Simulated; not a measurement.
# Ga2Ba2Zn2, r2SCAN with spin-orbit coupling: a self-consistent calculation at fixed positions

Program: an electronic-structure code (development build), plane waves with its own PAW datasets. The cell is a known structure type with other elements put in, then strained and with its atoms displaced. It was generated, and needn't be a real material.

## Input

Lengths are in Å, energies in eV and positions fractional. Keys for the starting density, mixing and convergence are left out.

```yaml
crystal:
  lattice:
    - [4.512048, 0.039432, 0.041575]
    - [-2.221875, 3.86618, -0.083824]
    - [0.090063, -0.157677, 9.569821]
  atoms:
    - { symbol: Ga, position: [0.304762, 0.678335, 0.257312] }
    - { symbol: Ga, position: [0.652261, 0.323084, 0.727765] }
    - { symbol: Ba, position: [0.994705, 0.980929, 0.00311] }
    - { symbol: Ba, position: [0.977125, 0.009218, 0.504861] }
    - { symbol: Zn, position: [0.30659, 0.667584, 0.746878] }
    - { symbol: Zn, position: [0.646711, 0.297676, 0.217983] }
kpoints:
  mp_grid: { grid: [5, 5, 2], shift: [0.0, 0.0, 0.0] }
magnetization:
  noncollinear: true
  spin_orbit: true
scf:
  occupations: { method: methfessel_paxton, width: 0.1808 }
hamiltonian:
  pseudopotentials: { kind: paw_fr }
  xc: r2scan
basis:
  ecutwfc: 500
```

## Result

- Free energy: -26126.3804 eV per cell, -4354.3967 eV per atom (its zero depends on the PAW datasets)
- Energy extrapolated to zero smearing: -26126.3782 eV per cell
- Valence electrons: 70
- k-points at the start of the run: 26
- Spin: spinor wavefunctions, with every site's spin moment under 0.01 μB

Electrons near each atom are the smooth valence density's integral over a sphere (radii in Å: Ga 1.40, Ba 1.40, Zn 1.40). The spheres may overlap, only waves up to 11 Å⁻¹ are summed, and the values aren't ionic charges.

| Atom | Electrons |
|---|---|
| Ga 1 | 11.99 |
| Ga 2 | 12.03 |
| Ba 3 | 7.37 |
| Ba 4 | 7.36 |
| Zn 5 | 11.24 |
| Zn 6 | 11.25 |

Long-wave Fourier components of the smooth valence density, as its integral over the cell times exp(-iG·r), in electrons:

| h k l | d, Å | Re | Im |
|---|---|---|---|
| 0 0 1 | 9.565 | -0.24 | 0.21 |
| 0 0 2 | 4.782 | -29.2 | -7.13 |
| 1 0 0 | 3.932 | -8.52 | -1.74 |
| 0 1 0 | 3.884 | -6.60 | -0.49 |
| 1 -1 0 | 3.871 | -14.0 | -1.59 |
| 0 1 -1 | 3.640 | -0.90 | 1.61 |
| 1 0 -1 | 3.636 | 1.61 | 0.48 |
| 1 0 1 | 3.636 | -1.72 | 0.43 |
| 1 -1 1 | 3.630 | 1.48 | -0.38 |
| 0 1 1 | 3.558 | 1.54 | -2.20 |
| 1 -1 -1 | 3.548 | -1.24 | -3.68 |
| 0 0 3 | 3.188 | 0.62 | -0.72 |
| 0 1 -2 | 3.065 | 27.5 | -1.58 |
| 1 -1 2 | 3.058 | 22.3 | 3.93 |

This state isn't known to be the ground state.
